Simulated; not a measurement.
# Cm4As4, PBE: a self-consistent calculation at fixed positions

Program: an electronic-structure code (development build), plane waves with its own PAW datasets. The cell is strained, with displaced atoms. It was generated, and needn't be a real material.

## Input

Lengths are in Å, energies in eV and positions fractional. Keys for the starting density, mixing and convergence are left out.

```yaml
crystal:
  lattice:
    - [-2.95081, 5.901089, 2.95082]
    - [2.949562, -2.949961, 5.899225]
    - [2.950893, 2.950727, -0.000282]
  atoms:
    - { symbol: Cm, position: [0.24334, 0.367717, 0.83515] }
    - { symbol: Cm, position: [0.280455, 0.9296, 0.434892] }
    - { symbol: Cm, position: [0.747727, 0.144718, 0.654791] }
    - { symbol: Cm, position: [0.718355, 0.606289, 0.118607] }
    - { symbol: As, position: [0.975425, 0.043068, 0.998623] }
    - { symbol: As, position: [0.963027, 0.499247, 0.466728] }
    - { symbol: As, position: [0.541228, 0.747499, 0.791379] }
    - { symbol: As, position: [0.513952, 0.222588, 0.308943] }
kpoints:
  mp_grid: { grid: [3, 3, 5], shift: [0.0, 0.0, 0.0] }
magnetization:
  spin_polarized: true
scf:
  occupations: { method: fermi_dirac }
hamiltonian:
  pseudopotentials: { kind: paw }
  xc: pbe
basis:
  ecutwfc: 420
```

## Result

- Free energy: -84208.8993 eV per cell, -10526.1124 eV per atom (its zero depends on the PAW datasets)
- Energy extrapolated to zero smearing: -84208.8688 eV per cell
- Valence electrons: 132
- k-points at the start of the run: 23
- Spin: collinear
- Total spin moment of the cell: about 27.9 μB

Electrons near each atom are the smooth valence density's integral over a sphere (radii in Å: Cm 1.40, As 1.40). The spheres may overlap, only waves up to 11 Å⁻¹ are summed, and the values aren't ionic charges. The spin moments are the program's own, from other spheres that don't overlap.

| Atom | Electrons | Spin moment, μB |
|---|---|---|
| Cm 1 | 15.35 | 6.61 |
| Cm 2 | 15.44 | 6.36 |
| Cm 3 | 15.54 | 6.42 |
| Cm 4 | 15.52 | 6.26 |
| As 5 | 14.29 | -0.07 |
| As 6 | 14.20 | -0.10 |
| As 7 | 14.35 | -0.08 |
| As 8 | 14.61 | -0.06 |

Long-wave Fourier components of the smooth valence density, as its integral over the cell times exp(-iG·r), in electrons:

| h k l | d, Å | Re | Im |
|---|---|---|---|
| 0 1 0 | 7.115 | 2.60 | -11.1 |
| 1 0 0 | 6.814 | -5.56 | 10.1 |
| 1 -1 0 | 5.415 | 0.52 | 0.33 |
| 1 1 0 | 4.542 | -6.35 | -12.0 |
| 0 0 1 | 3.990 | -3.88 | 5.49 |
| 1 0 1 | 3.990 | 4.78 | 6.73 |
| 1 -1 1 | 3.558 | 2.21 | 21.4 |
| 0 1 1 | 3.558 | -2.55 | 7.10 |
| 0 2 0 | 3.557 | 4.92 | -11.9 |
| 2 0 0 | 3.407 | -0.78 | -0.46 |
| 0 1 -1 | 3.407 | -1.61 | 3.77 |
| 1 1 1 | 3.407 | 3.81 | -0.52 |
| 1 -2 0 | 3.406 | -1.78 | -5.30 |
| 2 -1 0 | 3.305 | -3.00 | 3.30 |

This state isn't known to be the ground state. An open f shell has many self-consistent states, and a run often ends in a higher one.
